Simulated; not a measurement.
# Gd2Ni4, r2SCANh: a self-consistent calculation at fixed positions

Program: an electronic-structure code (development build), plane waves with its own PAW datasets. The cell is a known structure type with other elements put in, at an estimated volume. It was generated, and needn't be a real material.

## Input

Lengths are in Å, energies in eV and positions fractional. Keys for the starting density, mixing and convergence are left out.

```yaml
crystal:
  lattice:
    - [0.0, 3.671339, 3.671339]
    - [3.671339, 0.0, 3.671339]
    - [3.671339, 3.671339, 0.0]
  atoms:
    - { symbol: Gd, position: [0.0, 0.0, 0.0] }
    - { symbol: Gd, position: [0.25, 0.25, 0.25] }
    - { symbol: Ni, position: [0.625, 0.625, 0.625] }
    - { symbol: Ni, position: [0.125, 0.625, 0.625] }
    - { symbol: Ni, position: [0.625, 0.625, 0.125] }
    - { symbol: Ni, position: [0.625, 0.125, 0.625] }
kpoints:
  mp_grid: { grid: [3, 3, 3], shift: [0, 0, 0] }
magnetization:
  spin_polarized: false
scf:
  occupations: { method: gaussian, width: 0.0246 }
hamiltonian:
  pseudopotentials: { kind: paw }
  xc: r2scanh
basis:
  ecutwfc: 500
```

## Result

The hybrid ran on the mesh above. Its free energy and density were then corrected to a 4×4×4 mesh, by adding the change that an r2SCAN run showed between the two meshes.

- Free energy: -42050.1996 eV per cell, -7008.3666 eV per atom (its zero depends on the PAW datasets)
- Valence electrons: 108
- Spin: not polarised

Electrons near each atom are the smooth valence density's integral over a sphere (radii in Å: Gd 1.40, Ni 1.38). The spheres may overlap, only waves up to 11 Å⁻¹ are summed, and the values aren't ionic charges.

| Atom | Electrons |
|---|---|
| Gd 1 | 16.01 |
| Gd 2 | 16.01 |
| Ni 3 | 17.64 |
| Ni 4 | 17.64 |
| Ni 5 | 17.64 |
| Ni 6 | 17.64 |

Long-wave Fourier components of the smooth valence density, as its integral over the cell times exp(-iG·r), in electrons:

| h k l | d, Å | Re | Im |
|---|---|---|---|
| 0 1 0 | 4.239 | -8.68 | 8.68 |
| 1 0 0 | 4.239 | -8.68 | 8.68 |
| 0 0 1 | 4.239 | -8.68 | 8.68 |
| 1 1 1 | 4.239 | -8.68 | -8.68 |
| 0 1 -1 | 2.596 | 18.5 | 0.00 |
| 1 0 -1 | 2.596 | 18.5 | 0.00 |
| 1 -1 0 | 2.596 | 18.5 | 0.00 |
| 1 2 1 | 2.596 | 18.5 | 0.00 |
| 2 1 1 | 2.596 | 18.5 | 0.00 |
| 1 1 2 | 2.596 | 18.5 | 0.00 |
| 0 1 2 | 2.214 | 23.8 | 23.8 |
| 0 2 1 | 2.214 | 23.8 | 23.8 |
| 1 0 2 | 2.214 | 23.8 | 23.8 |
| 1 1 -1 | 2.214 | 23.8 | -23.8 |

This state isn't known to be the ground state.
